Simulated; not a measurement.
# H4Ba2N2, a composed functional: a self-consistent calculation at fixed positions

Program: an electronic-structure code (development build), plane waves with its own PAW datasets. The cell is a known structure type with other elements put in, then strained and with its atoms displaced. It was generated, and needn't be a real material.

## Input

Lengths are in Å, energies in eV and positions fractional. Keys for the starting density, mixing and convergence are left out.

```yaml
crystal:
  lattice:
    - [4.688302, 0.074442, 0.051455]
    - [0.063372, 4.185505, 0.082656]
    - [-0.573434, 0.120872, 6.17851]
  atoms:
    - { symbol: H, position: [0.300201, 0.04041, 0.887337] }
    - { symbol: H, position: [0.734879, 0.568109, 0.147207] }
    - { symbol: H, position: [0.702317, 0.956249, 0.114907] }
    - { symbol: H, position: [0.276327, 0.48482, 0.903879] }
    - { symbol: Ba, position: [0.223425, 0.240506, 0.26929] }
    - { symbol: Ba, position: [0.775972, 0.768232, 0.711116] }
    - { symbol: "N", position: [0.289379, 0.208567, 0.786259] }
    - { symbol: "N", position: [0.697726, 0.730117, 0.215525] }
kpoints:
  mp_grid: { grid: [3, 3, 2], shift: [0, 0, 0] }
magnetization:
  spin_polarized: false
scf:
  occupations: { method: fermi_dirac }
hamiltonian:
  pseudopotentials: { kind: paw }
  xc: { exchange: pbe, correlation: pbe, exx: { coeff: 0.424 } }
basis:
  ecutwfc: 420
```

## Result

The hybrid ran on the mesh above. Its free energy and density were then corrected to a 4×4×3 mesh, by adding the change that a PBE run showed between the two meshes.

- Free energy: -12742.5750 eV per cell, -1592.8219 eV per atom (its zero depends on the PAW datasets)
- Valence electrons: 34
- k-points at the start of the run: 10
- Spin: not polarised

Electrons near each atom are the smooth valence density's integral over a sphere (radii in Å: H 0.66, Ba 1.40, N 1.02). The spheres may overlap, only waves up to 11 Å⁻¹ are summed, and the values aren't ionic charges.

| Atom | Electrons |
|---|---|
| H 1 | 1.19 |
| H 2 | 1.41 |
| H 3 | 0.83 |
| H 4 | 0.61 |
| Ba 5 | 7.37 |
| Ba 6 | 7.35 |
| N 7 | 5.03 |
| N 8 | 5.33 |

Long-wave Fourier components of the smooth valence density, as its integral over the cell times exp(-iG·r), in electrons:

| h k l | d, Å | Re | Im |
|---|---|---|---|
| 0 0 1 | 6.181 | 1.93 | -0.30 |
| 1 0 0 | 4.671 | -1.21 | -0.28 |
| 0 1 0 | 4.181 | 1.48 | 0.48 |
| 1 0 -1 | 3.884 | -1.17 | -1.22 |
| 1 0 1 | 3.587 | -0.71 | -0.63 |
| 0 1 1 | 3.530 | -0.58 | 1.48 |
| 0 1 -1 | 3.400 | 0.08 | -2.11 |
| 1 1 0 | 3.170 | -15.1 | -1.42 |
| 0 0 2 | 3.090 | -13.0 | -0.73 |
| 1 -1 0 | 3.063 | 14.1 | -0.71 |
| 1 1 -1 | 2.850 | 2.29 | -0.20 |
| 1 -1 -1 | 2.841 | -2.36 | 0.71 |
| 1 1 1 | 2.792 | -3.73 | -0.16 |
| 1 0 -2 | 2.681 | -5.62 | -0.17 |

This state isn't known to be the ground state.
